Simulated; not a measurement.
# F6CdTi, r2SCAN: a self-consistent calculation at fixed positions

Program: an electronic-structure code (development build), plane waves with its own PAW datasets. The cell is a slab in vacuum. It was generated, and needn't be a real material.

## Input

Lengths are in Å, energies in eV and positions fractional. Keys for the starting density, mixing and convergence are left out.

```yaml
crystal:
  lattice:
    - [5.330998, 0.0, 0.0]
    - [2.693269, 5.016569, 0.0]
    - [0.0, 0.0, 20.86261604]
  atoms:
    - { symbol: F, position: [0.870027, 0.131725, 0.45373578] }
    - { symbol: F, position: [0.858349, 0.002411, 0.59257267] }
    - { symbol: F, position: [0.383986, 0.008587, 0.53252605] }
    - { symbol: F, position: [0.857042, 0.655538, 0.50530684] }
    - { symbol: F, position: [0.480005, 0.571158, 0.58192509] }
    - { symbol: F, position: [0.372636, 0.769328, 0.40742733] }
    - { symbol: Cd, position: [0.686424, 0.773966, 0.58572591] }
    - { symbol: Ti, position: [0.38482, 0.401764, 0.47970321] }
kpoints:
  mp_grid: { grid: [4, 4, 1], shift: [0.5, 0.0, 0.0] }
magnetization:
  spin_polarized: false
scf:
  occupations: { method: fermi_dirac }
  lower_state_search: "off"
hamiltonian:
  pseudopotentials: { kind: paw }
  xc: r2scan
efield:
  axis: 3
  dipole_correction: true
basis:
  ecutwfc: 500
```

## Result

- Free energy: -15624.5960 eV per cell, -1953.0745 eV per atom (its zero depends on the PAW datasets)
- Energy extrapolated to zero smearing: -15624.5164 eV per cell
- Valence electrons: 74
- k-points at the start of the run: 8
- Spin: not polarised

Electrons near each atom are the smooth valence density's integral over a sphere (radii in Å: F 0.96, Cd 1.40, Ti 1.40). The spheres may overlap, only waves up to 11 Å⁻¹ are summed, and the values aren't ionic charges.

| Atom | Electrons |
|---|---|
| F 1 | 6.52 |
| F 2 | 6.69 |
| F 3 | 6.72 |
| F 4 | 6.73 |
| F 5 | 6.69 |
| F 6 | 6.50 |
| Cd 7 | 19.59 |
| Ti 8 | 9.79 |

Long-wave Fourier components of the smooth valence density, as the integral over the cell of the density times exp(-iG·r), in electrons:

| h k l | d, Å | Re | Im |
|---|---|---|---|
| 0 0 1 | 20.863 | -66.9 | 11.7 |
| 0 0 2 | 10.431 | 47.8 | -19.4 |
| 0 0 3 | 6.954 | -23.1 | 20.6 |
| 0 0 4 | 5.216 | 0.25 | -15.2 |
| 0 1 0 | 5.017 | 3.97 | 20.8 |
| 0 1 1 | 4.878 | -11.1 | -14.8 |
| 0 1 -1 | 4.878 | 5.35 | -19.6 |
| 1 1 0 | 4.718 | -4.37 | -1.11 |
| 1 0 0 | 4.697 | -16.1 | 14.5 |
| 1 1 1 | 4.602 | 3.81 | -8.07 |
| 1 1 -1 | 4.602 | 5.10 | 8.65 |
| 1 0 1 | 4.582 | 3.05 | -15.2 |
| 1 0 -1 | 4.582 | 25.5 | -9.30 |
| 0 1 2 | 4.521 | 14.6 | 3.53 |

This state isn't known to be the ground state.
